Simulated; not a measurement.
# Cl6Sc2, PBE: a self-consistent calculation at fixed positions

Program: an electronic-structure code (development build), plane waves with its own PAW datasets. The cell is strained, with displaced atoms. It was generated, and needn't be a real material.

## Input

Lengths are in Å, energies in eV and positions fractional. Keys for the starting density, mixing and convergence are left out.

```yaml
crystal:
  lattice:
    - [3.222768, 5.573979, 0.000554]
    - [-3.219709, 5.572213, 0.005718]
    - [-0.005814, -3.712036, 5.983077]
  atoms:
    - { symbol: Cl, position: [0.112858, 0.361621, 0.238851] }
    - { symbol: Cl, position: [0.769539, 0.098542, 0.268164] }
    - { symbol: Cl, position: [0.440025, 0.748605, 0.264114] }
    - { symbol: Cl, position: [0.901044, 0.579035, 0.748303] }
    - { symbol: Cl, position: [0.285532, 0.909548, 0.757815] }
    - { symbol: Cl, position: [0.628096, 0.246049, 0.770244] }
    - { symbol: Sc, position: [0.287558, 0.365812, 0.002009] }
    - { symbol: Sc, position: [0.67891, 0.67044, 0.003087] }
kpoints:
  mp_grid: { grid: [4, 4, 3], shift: [0.5, 0.0, 0.5] }
magnetization:
  spin_polarized: false
scf:
  occupations: { method: gaussian, width: 0.1318 }
  lower_state_search: "off"
hamiltonian:
  pseudopotentials: { kind: paw }
  xc: pbe
basis:
  ecutwfc: 420
```

## Result

- Free energy: -10764.2732 eV per cell, -1345.5341 eV per atom (its zero depends on the PAW datasets)
- Energy extrapolated to zero smearing: -10764.2732 eV per cell
- Valence electrons: 64
- k-points at the start of the run: 24
- Spin: not polarised

Electrons near each atom are the smooth valence density's integral over a sphere (radii in Å: Cl 1.28, Sc 1.40). The spheres may overlap, only waves up to 11 Å⁻¹ are summed, and the values aren't ionic charges.

| Atom | Electrons |
|---|---|
| Cl 1 | 6.19 |
| Cl 2 | 6.15 |
| Cl 3 | 6.18 |
| Cl 4 | 6.23 |
| Cl 5 | 6.20 |
| Cl 6 | 6.17 |
| Sc 7 | 9.35 |
| Sc 8 | 9.36 |

Long-wave Fourier components of the smooth valence density, as the integral over the cell of the density times exp(-iG·r), in electrons:

| h k l | d, Å | Re | Im |
|---|---|---|---|
| 0 0 1 | 5.985 | 18.3 | -0.32 |
| 0 1 0 | 5.329 | -8.94 | -0.81 |
| 1 0 0 | 5.327 | -6.67 | 1.18 |
| 1 1 -1 | 5.321 | -10.4 | 0.14 |
| 1 0 -1 | 4.740 | -3.51 | -0.84 |
| 1 1 0 | 4.737 | -8.71 | -3.62 |
| 0 1 -1 | 4.733 | -7.95 | 0.90 |
| 0 1 1 | 3.500 | -9.75 | -0.49 |
| 1 0 1 | 3.496 | -5.93 | -0.97 |
| 1 1 -2 | 3.494 | -7.80 | 0.39 |
| 1 -1 0 | 3.221 | 1.85 | 4.83 |
| 2 1 -1 | 3.219 | 1.45 | 3.09 |
| 1 2 -1 | 3.218 | 0.96 | -1.86 |
| 1 0 -2 | 3.021 | -2.45 | 0.02 |

This state isn't known to be the ground state.
